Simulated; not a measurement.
# Bi4O10Ge2, a composed functional: a self-consistent calculation at fixed positions

Program: an electronic-structure code (development build), plane waves with its own PAW datasets. The cell matches entry 1526265 of the Crystallography Open Database, at 0.985 times its volume per atom.

## Input

Lengths are in Å, energies in eV and positions fractional. Keys for the starting density, mixing and convergence are left out.

```yaml
crystal:
  lattice:
    - [0.0, 5.466137, 0.0]
    - [7.795191, -2.733068, 0.0]
    - [0.0, 0.0, -5.349709]
  atoms:
    - { symbol: Bi, position: [0.38585, 0.33554, 0.75] }
    - { symbol: Bi, position: [0.61415, 0.66446, 0.25] }
    - { symbol: Bi, position: [0.05031, 0.66446, 0.75] }
    - { symbol: Bi, position: [0.94969, 0.33554, 0.25] }
    - { symbol: O, position: [0.579, 0.0, 0.471] }
    - { symbol: O, position: [0.421, 0.0, 0.971] }
    - { symbol: O, position: [0.2638, 0.1916, 0.334] }
    - { symbol: O, position: [0.7362, 0.8084, 0.834] }
    - { symbol: O, position: [0.0722, 0.8084, 0.334] }
    - { symbol: O, position: [0.9278, 0.1916, 0.834] }
    - { symbol: Ge, position: [0.6862, 0.0, 0.7874] }
    - { symbol: Ge, position: [0.3138, 0.0, 0.2874] }
    - { symbol: O, position: [0.735, 0.506, 0.525] }
    - { symbol: O, position: [0.265, 0.494, 0.025] }
    - { symbol: O, position: [0.229, 0.494, 0.525] }
    - { symbol: O, position: [0.771, 0.506, 0.025] }
kpoints:
  mp_grid: { grid: [4, 3, 4], shift: [0.5, 0.5, 0.0] }
magnetization:
  spin_polarized: false
scf:
  occupations: { method: fermi_dirac }
  lower_state_search: "off"
hamiltonian:
  pseudopotentials: { kind: paw }
  xc: { exchange: r2scan, correlation: pbesol }
basis:
  ecutwfc: 500
```

## Result

- Free energy: -64018.6146 eV per cell, -4001.1634 eV per atom (its zero depends on the PAW datasets)
- Energy extrapolated to zero smearing: -64018.6146 eV per cell
- Valence electrons: 148
- k-points at the start of the run: 18
- Spin: not polarised

Electrons near each atom are the smooth valence density's integral over a sphere (radii in Å: Bi 1.40, O 0.95, Ge 1.40). The spheres may overlap, only waves up to 11 Å⁻¹ are summed, and the values aren't ionic charges.

| Atom | Electrons |
|---|---|
| Bi 1 | 12.66 |
| Bi 2 | 12.66 |
| Bi 3 | 12.66 |
| Bi 4 | 12.66 |
| O 5 | 5.88 |
| O 6 | 5.88 |
| O 7 | 5.80 |
| O 8 | 5.80 |
| O 9 | 5.80 |
| O 10 | 5.80 |
| Ge 11 | 15.15 |
| Ge 12 | 15.15 |
| O 13 | 5.77 |
| O 14 | 5.77 |
| O 15 | 5.77 |
| O 16 | 5.77 |

Long-wave Fourier components of the smooth valence density, as its integral over the cell times exp(-iG·r), in electrons:

| h k l | d, Å | Re | Im |
|---|---|---|---|
| 0 1 0 | 7.795 | -4.58 | 0.00 |
| 1 0 0 | 5.158 | -4.97 | 0.00 |
| 1 -1 0 | 5.158 | -4.97 | 0.00 |
| 0 2 0 | 3.898 | 17.9 | 0.00 |
| 1 1 0 | 3.766 | -28.0 | 0.00 |
| 1 -2 0 | 3.766 | -28.0 | 0.00 |
| 1 0 1 | 3.713 | -12.1 | 6.98 |
| 1 0 -1 | 3.713 | 12.1 | 6.98 |
| 1 -1 1 | 3.713 | -12.1 | 6.98 |
| 1 -1 -1 | 3.713 | 12.1 | 6.98 |
| 1 1 1 | 3.080 | -44.7 | -1.88 |
| 1 1 -1 | 3.080 | 44.7 | -1.88 |
| 1 -2 1 | 3.080 | -44.7 | -1.88 |
| 1 -2 -1 | 3.080 | 44.7 | -1.88 |

This state isn't known to be the ground state.
